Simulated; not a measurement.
# FeSe, PBE with spin-orbit coupling: a self-consistent calculation at fixed positions

Program: an electronic-structure code (development build), plane waves with its own PAW datasets. The cell is a known structure type with other elements put in, at an estimated volume. It was generated, and needn't be a real material.

## Input

Lengths are in Å, energies in eV and positions fractional. Keys for the starting density, mixing and convergence are left out.

```yaml
crystal:
  lattice:
    - [0.0, 2.890138, 2.890138]
    - [2.890138, 0.0, 2.890138]
    - [2.890138, 2.890138, 0.0]
  atoms:
    - { symbol: Fe, position: [0.0, 0.0, 0.0], spin: 4, spin_axis: [0.70711, 0.70711, 0.0] }
    - { symbol: Se, position: [0.25, 0.25, 0.25] }
kpoints:
  mp_grid: { grid: [5, 5, 5], shift: [0.0, 0.0, 0.0] }
magnetization:
  noncollinear: true
  spin_orbit: true
scf:
  occupations: { method: fermi_dirac, width: 0.1052 }
hamiltonian:
  pseudopotentials: { kind: paw_fr }
  xc: pbe
basis:
  ecutwfc: 420
```

## Result

- Free energy: -9949.8344 eV per cell, -4974.9172 eV per atom (its zero depends on the PAW datasets)
- Energy extrapolated to zero smearing: -9949.7626 eV per cell
- Valence electrons: 32
- k-points at the start of the run: 45
- Spin: spinor wavefunctions
- Total spin moment of the cell: about (2.6, 2.6, 0.0) μB

Electrons near each atom are the smooth valence density's integral over a sphere (radii in Å: Fe 1.40, Se 1.40). The spheres may overlap, only waves up to 11 Å⁻¹ are summed, and the values aren't ionic charges. The spin moments are the program's own, under a smooth weight round each atom that overlaps its neighbours', so an atom can show some of a neighbour's spin and they needn't add up to the total.

| Atom | Electrons | Spin moment (x, y, z), μB |
|---|---|---|
| Fe 1 | 15.17 | 2.22, 2.22, 0.00 |
| Se 2 | 15.09 | 0.12, 0.12, 0.00 |

Long-wave Fourier components of the smooth valence density, as the integral over the cell of the density times exp(-iG·r), in electrons:

| h k l | d, Å | Re | Im |
|---|---|---|---|
| 0 0 1 | 3.337 | 11.9 | -11.6 |
| 0 1 0 | 3.337 | 11.9 | -11.6 |
| 1 0 0 | 3.337 | 11.9 | -11.6 |
| 1 1 1 | 3.337 | 11.9 | 11.6 |
| 0 1 1 | 2.890 | 0.48 | 0.00 |
| 1 0 1 | 2.890 | 0.48 | 0.00 |
| 1 1 0 | 2.890 | 0.48 | 0.00 |
| 1 2 1 | 2.044 | 16.5 | 0.00 |
| 2 1 1 | 2.044 | 16.5 | 0.00 |
| 0 1 -1 | 2.044 | 16.5 | 0.00 |
| 1 0 -1 | 2.044 | 16.5 | 0.00 |
| 1 1 2 | 2.044 | 16.5 | 0.00 |
| 1 -1 0 | 2.044 | 16.5 | 0.00 |
| 0 1 2 | 1.743 | 7.28 | 6.67 |

This state isn't known to be the ground state.
